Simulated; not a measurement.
# H3TiLa, r2SCAN: a self-consistent calculation at fixed positions

Program: an electronic-structure code (development build), plane waves with its own PAW datasets. The cell is a known structure type with other elements put in, then strained and with its atoms displaced. It was generated, and needn't be a real material.

## Input

Lengths are in Å, energies in eV and positions fractional. Keys for the starting density, mixing and convergence are left out.

```yaml
crystal:
  lattice:
    - [3.888156, 0.071814, -0.002634]
    - [0.071814, 3.982956, -0.018652]
    - [-0.002634, -0.018652, 4.027458]
  atoms:
    - { symbol: H, position: [0.493433, 0.503339, 0.000875] }
    - { symbol: H, position: [0.010155, 0.485042, 0.497009] }
    - { symbol: H, position: [0.498071, 0.993758, 0.499011] }
    - { symbol: Ti, position: [0.485124, 0.509858, 0.498788] }
    - { symbol: La, position: [0.006359, 0.995297, 0.993765] }
kpoints:
  mp_grid: { grid: [5, 5, 5], shift: [0.5, 0.0, 0.5] }
magnetization:
  spin_polarized: false
scf:
  occupations: { method: gaussian, width: 0.0388 }
  lower_state_search: "off"
hamiltonian:
  pseudopotentials: { kind: paw }
  xc: r2scan
basis:
  ecutwfc: 500
```

## Result

- Free energy: -8818.5036 eV per cell, -1763.7007 eV per atom (its zero depends on the PAW datasets)
- Energy extrapolated to zero smearing: -8818.5022 eV per cell
- Valence electrons: 26
- k-points at the start of the run: 63
- Spin: not polarised

Electrons near each atom are the smooth valence density's integral over a sphere (radii in Å: H 0.66, Ti 1.40, La 1.40). The spheres may overlap, only waves up to 11 Å⁻¹ are summed, and the values aren't ionic charges.

| Atom | Electrons |
|---|---|
| H 1 | 0.66 |
| H 2 | 0.68 |
| H 3 | 0.67 |
| Ti 4 | 10.93 |
| La 5 | 8.20 |

Long-wave Fourier components of the smooth valence density, as its integral over the cell times exp(-iG·r), in electrons:

| h k l | d, Å | Re | Im |
|---|---|---|---|
| 0 0 1 | 4.027 | -3.75 | 0.14 |
| 0 1 0 | 3.981 | -3.72 | 0.72 |
| 1 0 0 | 3.886 | -3.74 | -1.18 |
| 0 1 -1 | 2.844 | 9.88 | -0.50 |
| 1 1 0 | 2.833 | 9.83 | 0.14 |
| 0 1 1 | 2.818 | 9.76 | -0.08 |
| 1 0 -1 | 2.798 | 9.63 | 0.36 |
| 1 0 1 | 2.795 | 9.62 | 0.73 |
| 1 -1 0 | 2.732 | 9.28 | 1.01 |
| 1 1 -1 | 2.325 | -1.82 | -0.21 |
| 1 1 1 | 2.309 | -1.82 | -0.10 |
| 1 -1 1 | 2.267 | -1.78 | -1.04 |
| 1 -1 -1 | 2.255 | -1.81 | -1.13 |
| 0 0 2 | 2.014 | 7.74 | 0.21 |

This state isn't known to be the ground state.
